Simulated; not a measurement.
# C2Nb2Cr2, PBE +U: a self-consistent calculation at fixed positions

Program: an electronic-structure code (development build), plane waves with its own PAW datasets. The cell is a known structure type with other elements put in, then strained and with its atoms displaced. It was generated, and needn't be a real material.

## Input

Lengths are in Å, energies in eV and positions fractional. Keys for the starting density, mixing and convergence are left out.

```yaml
crystal:
  lattice:
    - [3.033698, -0.019901, 0.010273]
    - [-0.019901, 3.040909, 0.017141]
    - [0.025001, 0.041715, 7.3692]
  atoms:
    - { symbol: C, position: [0.012916, 0.460992, 0.33763] }
    - { symbol: C, position: [0.513001, 0.018132, 0.643029] }
    - { symbol: Nb, position: [0.965536, 0.494311, 0.660017] }
    - { symbol: Nb, position: [0.501552, 0.997056, 0.336343] }
    - { symbol: Cr, position: [0.00838, 0.478969, 0.092505] }
    - { symbol: Cr, position: [0.480166, 0.033756, 0.920344] }
kpoints:
  mp_grid: { grid: [6, 6, 3], shift: [0.0, 0.0, 0.5] }
magnetization:
  spin_polarized: true
  magnetic_field: -17.34
scf:
  occupations: { method: fermi_dirac, width: 0.0581 }
hamiltonian:
  pseudopotentials: { kind: paw }
  xc: pbe
  hubbard:
    projectors: all-electron-ortho-atomic
    sites:
      - { species: Cr, l: d, u_eff: 2.51 }
      - { species: Nb, l: d, u_eff: 3.1 }
basis:
  ecutwfc: 420
```

## Result

- Free energy: -16350.5013 eV per cell, -2725.0835 eV per atom (its zero depends on the PAW datasets)
- Energy extrapolated to zero smearing: -16350.4884 eV per cell
- Valence electrons: 62
- k-points at the start of the run: 56
- Spin: collinear
- Total spin moment of the cell: about -0.1 μB

Electrons near each atom are the smooth valence density's integral over a sphere (radii in Å: C 1.06, Nb 1.40, Cr 1.40). The spheres may overlap, only waves up to 11 Å⁻¹ are summed, and the values aren't ionic charges. The spin moments are the program's own, from other spheres that don't overlap.

| Atom | Electrons | Spin moment, μB |
|---|---|---|
| C 1 | 4.31 | -0.02 |
| C 2 | 4.20 | 0.00 |
| Nb 3 | 11.87 | 0.09 |
| Nb 4 | 11.93 | -0.03 |
| Cr 5 | 14.18 | 2.08 |
| Cr 6 | 13.81 | -2.46 |

Long-wave Fourier components of the smooth valence density, as its integral over the cell times exp(-iG·r), in electrons:

| h k l | d, Å | Re | Im |
|---|---|---|---|
| 0 0 1 | 7.369 | 5.95 | -1.30 |
| 0 0 2 | 3.684 | 0.64 | -1.23 |
| 0 1 0 | 3.041 | -0.08 | -4.31 |
| 1 0 0 | 3.033 | -0.09 | -0.12 |
| 0 1 1 | 2.822 | 0.39 | -0.10 |
| 1 0 1 | 2.812 | -1.27 | -4.52 |
| 0 1 -1 | 2.800 | -0.15 | -4.22 |
| 1 0 -1 | 2.798 | 1.00 | 0.19 |
| 0 0 3 | 2.456 | 13.3 | 1.15 |
| 0 1 2 | 2.358 | 1.63 | 18.1 |
| 1 0 2 | 2.350 | 0.39 | -20.1 |
| 1 0 -2 | 2.334 | -2.87 | 17.7 |
| 0 1 -2 | 2.332 | 0.84 | -19.9 |
| 1 -1 0 | 2.162 | -25.2 | -1.23 |

This state isn't known to be the ground state.
